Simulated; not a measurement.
# K2CaC2O6, PBE: a self-consistent calculation at fixed positions

Program: an electronic-structure code (development build), plane waves with its own PAW datasets. The cell is strained, with displaced atoms. It was generated, and needn't be a real material.

## Input

Lengths are in Å, energies in eV and positions fractional. Keys for the starting density, mixing and convergence are left out.

```yaml
crystal:
  lattice:
    - [2.786503, 4.745743, -0.07844]
    - [-2.65983, 4.672609, -0.066509]
    - [-0.05564, -3.233548, 6.058508]
  atoms:
    - { symbol: K, position: [0.194969, 0.2007, 0.620924] }
    - { symbol: K, position: [0.797055, 0.791833, 0.369601] }
    - { symbol: Ca, position: [0.009763, 0.986039, 0.995119] }
    - { symbol: C, position: [0.592223, 0.589704, 0.771154] }
    - { symbol: C, position: [0.397388, 0.409162, 0.217659] }
    - { symbol: O, position: [0.726638, 0.316816, 0.761163] }
    - { symbol: O, position: [0.727731, 0.721908, 0.762918] }
    - { symbol: O, position: [0.319213, 0.730051, 0.774655] }
    - { symbol: O, position: [0.255388, 0.69725, 0.238755] }
    - { symbol: O, position: [0.67658, 0.285498, 0.240512] }
    - { symbol: O, position: [0.259901, 0.266422, 0.237097] }
kpoints:
  mp_grid: { grid: [4, 4, 3], shift: [0.5, 0.5, 0.5] }
magnetization:
  spin_polarized: false
scf:
  occupations: { method: fermi_dirac }
  lower_state_search: "off"
hamiltonian:
  pseudopotentials: { kind: paw }
  xc: pbe
basis:
  ecutwfc: 420
```

## Result

- Free energy: -8805.8392 eV per cell, -800.5308 eV per atom (its zero depends on the PAW datasets)
- Energy extrapolated to zero smearing: -8805.8392 eV per cell
- Valence electrons: 72
- k-points at the start of the run: 24
- Spin: not polarised

Electrons near each atom are the smooth valence density's integral over a sphere (radii in Å: K 1.40, Ca 1.40, C 1.06, O 0.95). The spheres may overlap, only waves up to 11 Å⁻¹ are summed, and the values aren't ionic charges.

| Atom | Electrons |
|---|---|
| K 1 | 7.85 |
| K 2 | 7.85 |
| Ca 3 | 8.62 |
| C 4 | 5.99 |
| C 5 | 5.44 |
| O 6 | 6.01 |
| O 7 | 5.97 |
| O 8 | 5.94 |
| O 9 | 5.92 |
| O 10 | 5.92 |
| O 11 | 5.83 |

Long-wave Fourier components of the smooth valence density, as its integral over the cell times exp(-iG·r), in electrons:

| h k l | d, Å | Re | Im |
|---|---|---|---|
| 0 0 1 | 6.008 | 1.72 | -0.07 |
| 1 0 0 | 4.589 | 0.26 | -0.67 |
| 1 1 -1 | 4.588 | -2.55 | -0.34 |
| 0 1 0 | 4.498 | -0.91 | 0.93 |
| 1 0 -1 | 4.248 | 8.73 | -0.22 |
| 0 1 -1 | 4.159 | 8.19 | 1.23 |
| 1 1 0 | 4.120 | 8.52 | -1.26 |
| 1 1 -2 | 3.306 | -0.63 | -0.20 |
| 1 0 1 | 3.244 | -2.96 | -1.32 |
| 0 1 1 | 3.220 | -1.93 | 1.06 |
| 0 0 2 | 3.004 | -25.0 | 0.92 |
| 1 0 -2 | 2.902 | 24.8 | -0.71 |
| 0 1 -2 | 2.868 | 26.4 | -0.29 |
| 1 1 1 | 2.820 | 25.9 | 1.17 |

This state isn't known to be the ground state.
